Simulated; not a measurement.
# W4Mg4K2Cu2O4, PBE: a self-consistent calculation at fixed positions

Program: an electronic-structure code (development build), plane waves with its own PAW datasets. The cell is a stack of two films. It was generated, and needn't be a real material.

## Input

Lengths are in Å, energies in eV and positions fractional. Keys for the starting density, mixing and convergence are left out.

```yaml
crystal:
  lattice:
    - [5.099872, 0.145168, 0.07787]
    - [0.167465, 5.654235, -0.002851]
    - [0.210212, -0.006672, 13.804248]
  atoms:
    - { symbol: W, position: [0.618092, 0.063135, 0.228739] }
    - { symbol: W, position: [0.617399, 0.042064, 0.534501] }
    - { symbol: W, position: [0.112733, 0.683864, 0.229132] }
    - { symbol: W, position: [0.111495, 0.700738, 0.534531] }
    - { symbol: Mg, position: [0.601003, 0.553036, 0.073354] }
    - { symbol: Mg, position: [0.63027, 0.574206, 0.383033] }
    - { symbol: Mg, position: [0.127294, 0.20197, 0.074595] }
    - { symbol: Mg, position: [0.120058, 0.193853, 0.3766] }
    - { symbol: K, position: [0.965432, 0.57866, 0.898714] }
    - { symbol: K, position: [0.457364, 0.656803, 0.703603] }
    - { symbol: Cu, position: [0.960532, 0.129816, 0.807306] }
    - { symbol: Cu, position: [0.453345, 0.110282, 0.803905] }
    - { symbol: O, position: [0.708986, 0.966924, 0.835903] }
    - { symbol: O, position: [0.20771, 0.324441, 0.776949] }
    - { symbol: O, position: [0.70007, 0.334096, 0.777571] }
    - { symbol: O, position: [0.234872, 0.944113, 0.833831] }
kpoints:
  mp_grid: { grid: [4, 3, 2], shift: [0.5, 0.5, 0.5] }
magnetization:
  spin_polarized: true
scf:
  occupations: { method: methfessel_paxton, width: 0.1053 }
hamiltonian:
  pseudopotentials: { kind: paw }
  xc: pbe
basis:
  ecutwfc: 420
```

## Result

- Free energy: -67802.5688 eV per cell, -4237.6606 eV per atom (its zero depends on the PAW datasets)
- Energy extrapolated to zero smearing: -67802.5669 eV per cell
- Valence electrons: 176
- k-points at the start of the run: 12
- Spin: collinear
- Total spin moment of the cell: about -0.6 μB

Electrons near each atom are the smooth valence density's integral over a sphere (radii in Å: W 1.40, Mg 1.40, K 1.40, Cu 1.40, O 0.95). The spheres may overlap, only waves up to 11 Å⁻¹ are summed, and the values aren't ionic charges. The spin moments are the program's own, from other spheres that don't overlap.

| Atom | Electrons | Spin moment, μB |
|---|---|---|
| W 1 | 11.80 | -2.60 |
| W 2 | 11.88 | 2.69 |
| W 3 | 11.81 | 2.42 |
| W 4 | 11.91 | -2.69 |
| Mg 5 | 8.69 | 0.00 |
| Mg 6 | 8.69 | -0.01 |
| Mg 7 | 8.67 | -0.01 |
| Mg 8 | 8.68 | -0.01 |
| K 9 | 7.93 | 0.00 |
| K 10 | 7.97 | -0.01 |
| Cu 11 | 21.03 | 0.00 |
| Cu 12 | 22.06 | 0.00 |
| O 13 | 5.98 | 0.00 |
| O 14 | 5.75 | 0.00 |
| O 15 | 5.67 | 0.00 |
| O 16 | 5.95 | 0.00 |

Long-wave Fourier components of the smooth valence density, as its integral over the cell times exp(-iG·r), in electrons:

| h k l | d, Å | Re | Im |
|---|---|---|---|
| 0 0 1 | 13.799 | 5.71 | 27.4 |
| 0 0 2 | 6.900 | -37.5 | 27.0 |
| 0 1 0 | 5.647 | 23.1 | -16.5 |
| 0 1 -1 | 5.231 | -18.6 | -36.8 |
| 0 1 1 | 5.222 | 21.1 | 5.29 |
| 1 0 0 | 5.092 | -0.83 | -1.37 |
| 1 0 1 | 4.825 | 7.64 | -3.56 |
| 1 0 -1 | 4.730 | 4.34 | 3.46 |
| 0 0 3 | 4.600 | -53.2 | -21.1 |
| 0 1 -2 | 4.375 | -38.9 | 4.72 |
| 0 1 2 | 4.365 | -0.68 | 33.9 |
| 1 0 2 | 4.158 | 3.92 | 12.8 |
| 1 0 -2 | 4.038 | 9.54 | -7.16 |
| 1 1 0 | 3.896 | -5.44 | 0.71 |

This state isn't known to be the ground state.
